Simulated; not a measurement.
# Cr3AsS4, a composed functional: a self-consistent calculation at fixed positions

Program: an electronic-structure code (development build), plane waves with its own PAW datasets. The cell is a known structure type with other elements put in, at an estimated volume. It was generated, and needn't be a real material.

## Input

Lengths are in Å, energies in eV and positions fractional. Keys for the starting density, mixing and convergence are left out.

```yaml
crystal:
  lattice:
    - [0.0, 5.23436519, 0.0]
    - [5.23436519, 0.0, 0.0]
    - [2.6171821, 2.6171821, -5.22658878]
  atoms:
    - { symbol: Cr, position: [0.5, 0.5, 0.0] }
    - { symbol: Cr, position: [0.75, 0.25, 0.5] }
    - { symbol: Cr, position: [0.25, 0.75, 0.5] }
    - { symbol: As, position: [0.0, 0.0, 0.0] }
    - { symbol: S, position: [0.387, 0.387, 0.736] }
    - { symbol: S, position: [0.613, 0.123, 0.264] }
    - { symbol: S, position: [0.877, 0.877, 0.736] }
    - { symbol: S, position: [0.123, 0.613, 0.264] }
kpoints:
  mp_grid: { grid: [4, 4, 4], shift: [0.0, 0.0, 0.0] }
magnetization:
  spin_polarized: false
scf:
  occupations: { method: gaussian, width: 0.021 }
  lower_state_search: "off"
hamiltonian:
  pseudopotentials: { kind: paw }
  xc:
    exchange: { pbe: { weight: 1.0, kappa: 1.297, mu: 0.1107 } }
    correlation: pbe
basis:
  ecutwfc: 420
```

## Result

- Free energy: -18345.8136 eV per cell, -2293.2267 eV per atom (its zero depends on the PAW datasets)
- Energy extrapolated to zero smearing: -18345.8127 eV per cell
- Valence electrons: 81
- k-points at the start of the run: 13
- Spin: not polarised

Electrons near each atom are the smooth valence density's integral over a sphere (radii in Å: Cr 1.40, As 1.40, S 1.32). The spheres may overlap, only waves up to 11 Å⁻¹ are summed, and the values aren't ionic charges.

| Atom | Electrons |
|---|---|
| Cr 1 | 13.60 |
| Cr 2 | 13.81 |
| Cr 3 | 13.81 |
| As 4 | 14.16 |
| S 5 | 5.63 |
| S 6 | 5.63 |
| S 7 | 5.63 |
| S 8 | 5.63 |

Long-wave Fourier components of the smooth valence density, as its integral over the cell times exp(-iG·r), in electrons:

| h k l | d, Å | Re | Im |
|---|---|---|---|
| 0 0 1 | 5.227 | -0.92 | 0.00 |
| 0 1 1 | 4.680 | 0.32 | 0.00 |
| 1 0 1 | 4.680 | 0.32 | 0.00 |
| 0 1 0 | 4.680 | 0.32 | 0.00 |
| 1 0 0 | 4.680 | 0.32 | 0.00 |
| 1 -1 0 | 3.701 | 0.62 | 0.00 |
| 1 1 1 | 3.701 | 0.62 | 0.00 |
| 1 -1 1 | 3.021 | 38.2 | 10.4 |
| 1 -1 -1 | 3.021 | 38.2 | -10.4 |
| 1 1 0 | 3.021 | 38.2 | 10.4 |
| 1 1 2 | 3.021 | 38.2 | -10.4 |
| 0 1 2 | 2.901 | 0.81 | 0.00 |
| 0 1 -1 | 2.901 | 0.81 | 0.00 |
| 1 0 2 | 2.901 | 0.81 | 0.00 |

This state isn't known to be the ground state.
